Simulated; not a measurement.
# CoV3N, r2SCAN: a self-consistent calculation at fixed positions

Program: an electronic-structure code (development build), plane waves with its own PAW datasets. The cell is a known structure type with other elements put in, at an estimated volume. It was generated, and needn't be a real material.

## Input

Lengths are in Å, energies in eV and positions fractional. Keys for the starting density, mixing and convergence are left out.

```yaml
crystal:
  lattice:
    - [3.90540941, 0.0, 0.0]
    - [0.0, 3.90540941, 0.0]
    - [0.0, 0.0, 3.90540941]
  atoms:
    - { symbol: Co, position: [0.0, 0.0, 0.0] }
    - { symbol: V, position: [0.0, 0.5, 0.5] }
    - { symbol: V, position: [0.5, 0.0, 0.5] }
    - { symbol: V, position: [0.5, 0.5, 0.0] }
    - { symbol: "N", position: [0.5, 0.5, 0.5] }
kpoints:
  mp_grid: { grid: [5, 5, 5], shift: [0.0, 0.0, 0.0] }
magnetization:
  spin_polarized: false
scf:
  occupations: { method: fermi_dirac }
  lower_state_search: "off"
hamiltonian:
  pseudopotentials: { kind: paw }
  xc: r2scan
basis:
  ecutwfc: 500
```

## Result

- Free energy: -14269.9800 eV per cell, -2853.9960 eV per atom (its zero depends on the PAW datasets)
- Energy extrapolated to zero smearing: -14269.8904 eV per cell
- Valence electrons: 61
- k-points at the start of the run: 10
- Spin: not polarised

Electrons near each atom are the smooth valence density's integral over a sphere (radii in Å: Co 1.39, V 1.40, N 1.02). The spheres may overlap, only waves up to 11 Å⁻¹ are summed, and the values aren't ionic charges.

| Atom | Electrons |
|---|---|
| Co 1 | 16.68 |
| V 2 | 12.69 |
| V 3 | 12.69 |
| V 4 | 12.69 |
| N 5 | 5.34 |

Long-wave Fourier components of the smooth valence density, as its integral over the cell times exp(-iG·r), in electrons:

| h k l | d, Å | Re | Im |
|---|---|---|---|
| 0 0 1 | 3.905 | 0.45 | 0.00 |
| 0 1 0 | 3.905 | 0.45 | 0.00 |
| 1 0 0 | 3.905 | 0.45 | 0.00 |
| 0 1 1 | 2.761 | 7.38 | 0.00 |
| 0 1 -1 | 2.761 | 7.38 | 0.00 |
| 1 0 1 | 2.761 | 7.38 | 0.00 |
| 1 0 -1 | 2.761 | 7.38 | 0.00 |
| 1 1 0 | 2.761 | 7.38 | 0.00 |
| 1 -1 0 | 2.761 | 7.38 | 0.00 |
| 1 1 1 | 2.255 | 27.3 | 0.00 |
| 1 1 -1 | 2.255 | 27.3 | 0.00 |
| 1 -1 1 | 2.255 | 27.3 | 0.00 |
| 1 -1 -1 | 2.255 | 27.3 | 0.00 |
| 0 0 2 | 1.953 | 27.8 | 0.00 |

This state isn't known to be the ground state.
